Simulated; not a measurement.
# Tl3Er3Pd3, LDA: a self-consistent calculation at fixed positions

Program: an electronic-structure code (development build), plane waves with its own PAW datasets. The cell is strained, with displaced atoms. It was generated, and needn't be a real material.

## Input

Lengths are in Å, energies in eV and positions fractional. Keys for the starting density, mixing and convergence are left out.

```yaml
crystal:
  lattice:
    - [7.825338, -0.131503, -0.191813]
    - [-4.026554, 6.750137, -0.053193]
    - [-0.091957, -0.082537, 3.723256]
  atoms:
    - { symbol: Tl, position: [0.230269, 0.996906, 0.023299] }
    - { symbol: Tl, position: [0.762461, 0.763181, 0.972359] }
    - { symbol: Tl, position: [0.004975, 0.252142, 0.018999] }
    - { symbol: Er, position: [0.58441, 0.998029, 0.521821] }
    - { symbol: Er, position: [0.410498, 0.410314, 0.488898] }
    - { symbol: Er, position: [0.982603, 0.578174, 0.527534] }
    - { symbol: Pd, position: [0.329718, 0.667035, 0.004498] }
    - { symbol: Pd, position: [0.663736, 0.341764, 0.004284] }
    - { symbol: Pd, position: [0.005511, 0.006969, 0.501021] }
kpoints:
  mp_grid: { grid: [3, 3, 5], shift: [0.0, 0.0, 0.5] }
magnetization:
  spin_polarized: false
scf:
  occupations: { method: fermi_dirac, width: 0.0975 }
  lower_state_search: "off"
hamiltonian:
  pseudopotentials: { kind: paw }
  xc: lda
basis:
  ecutwfc: 420
```

## Result

- Free energy: -89564.6153 eV per cell, -9951.6239 eV per atom (its zero depends on the PAW datasets)
- Energy extrapolated to zero smearing: -89563.7847 eV per cell
- Valence electrons: 159
- k-points at the start of the run: 23
- Spin: not polarised

Electrons near each atom are the smooth valence density's integral over a sphere (radii in Å: Tl 1.40, Er 1.40, Pd 1.40). The spheres may overlap, only waves up to 11 Å⁻¹ are summed, and the values aren't ionic charges.

| Atom | Electrons |
|---|---|
| Tl 1 | 11.53 |
| Tl 2 | 11.52 |
| Tl 3 | 11.50 |
| Er 4 | 20.01 |
| Er 5 | 20.04 |
| Er 6 | 20.05 |
| Pd 7 | 17.29 |
| Pd 8 | 17.33 |
| Pd 9 | 17.64 |

Long-wave Fourier components of the smooth valence density, as its integral over the cell times exp(-iG·r), in electrons:

| h k l | d, Å | Re | Im |
|---|---|---|---|
| 1 -1 0 | 6.851 | -0.21 | -1.49 |
| 0 1 0 | 6.676 | -3.16 | -1.05 |
| 1 0 0 | 6.642 | -0.64 | 0.41 |
| 1 -2 0 | 3.928 | 13.4 | 18.2 |
| 2 -1 0 | 3.907 | 15.0 | -17.6 |
| 1 1 0 | 3.810 | 10.6 | 12.4 |
| 0 0 1 | 3.717 | -10.2 | 2.50 |
| 2 -2 0 | 3.426 | 20.1 | -1.66 |
| 1 0 -1 | 3.338 | -0.44 | -2.45 |
| 0 2 0 | 3.338 | 24.3 | 2.80 |
| 2 0 0 | 3.321 | 21.8 | 1.26 |
| 0 1 -1 | 3.313 | -2.40 | 1.73 |
| 1 -1 -1 | 3.296 | -6.13 | 3.59 |
| 1 -1 1 | 3.239 | -5.67 | -3.32 |

This state isn't known to be the ground state.
